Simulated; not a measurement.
# Pd5Br2Al, a composed functional: a self-consistent calculation at fixed positions

Program: an electronic-structure code (development build), plane waves with its own PAW datasets. The cell is a known structure type with other elements put in, then strained and with its atoms displaced. It was generated, and needn't be a real material.

## Input

Lengths are in Å, energies in eV and positions fractional. Keys for the starting density, mixing and convergence are left out.

```yaml
crystal:
  lattice:
    - [-0.015004, 3.894711, -0.023639]
    - [3.863002, -0.015004, 0.018534]
    - [1.879268, 1.996905, -9.340173]
  atoms:
    - { symbol: Pd, position: [0.016337, 0.019323, 0.97895] }
    - { symbol: Br, position: [0.13758, 0.137586, 0.62899] }
    - { symbol: Br, position: [0.827053, 0.847783, 0.353785] }
    - { symbol: Pd, position: [0.593753, 0.032454, 0.846994] }
    - { symbol: Pd, position: [0.038855, 0.558379, 0.837331] }
    - { symbol: Pd, position: [0.352112, 0.86902, 0.158197] }
    - { symbol: Pd, position: [0.888954, 0.448351, 0.156892] }
    - { symbol: Al, position: [0.471977, 0.485305, 0.000413] }
kpoints:
  mp_grid: { grid: [5, 5, 2], shift: [0.5, 0.0, 0.0] }
magnetization:
  spin_polarized: false
scf:
  occupations: { method: fermi_dirac, width: 0.0994 }
  lower_state_search: "off"
hamiltonian:
  pseudopotentials: { kind: paw }
  xc: { exchange: { slater: 0.51, b88: 0.49 }, correlation: pbesol }
basis:
  ecutwfc: 420
```

## Result

- Free energy: -40472.9905 eV per cell, -5059.1238 eV per atom (its zero depends on the PAW datasets)
- Energy extrapolated to zero smearing: -40472.9145 eV per cell
- Valence electrons: 107
- k-points at the start of the run: 26
- Spin: not polarised

Electrons near each atom are the smooth valence density's integral over a sphere (radii in Å: Pd 1.40, Br 1.40, Al 1.40). The spheres may overlap, only waves up to 11 Å⁻¹ are summed, and the values aren't ionic charges.

| Atom | Electrons |
|---|---|
| Pd 1 | 18.40 |
| Br 2 | 6.02 |
| Br 3 | 6.10 |
| Pd 4 | 17.94 |
| Pd 5 | 17.85 |
| Pd 6 | 17.79 |
| Pd 7 | 17.70 |
| Al 8 | 3.20 |

Long-wave Fourier components of the smooth valence density, as its integral over the cell times exp(-iG·r), in electrons:

| h k l | d, Å | Re | Im |
|---|---|---|---|
| 0 0 1 | 9.337 | 48.7 | 1.82 |
| 0 0 2 | 4.668 | -9.14 | 3.57 |
| 1 0 1 | 3.822 | 11.0 | 2.16 |
| 1 0 0 | 3.803 | 20.9 | 1.01 |
| 0 1 0 | 3.790 | 14.1 | 6.23 |
| 0 1 1 | 3.776 | 15.7 | 7.29 |
| 1 0 2 | 3.320 | -2.52 | -0.45 |
| 0 1 -1 | 3.296 | 1.16 | -2.24 |
| 1 0 -1 | 3.284 | 11.3 | -2.13 |
| 0 1 2 | 3.268 | 11.2 | 1.77 |
| 0 0 3 | 3.112 | -30.3 | 5.34 |
| 1 -1 0 | 2.753 | -25.7 | -1.79 |
| 1 1 1 | 2.732 | -23.8 | -13.9 |
| 1 0 3 | 2.712 | 8.91 | 0.72 |

This state isn't known to be the ground state.
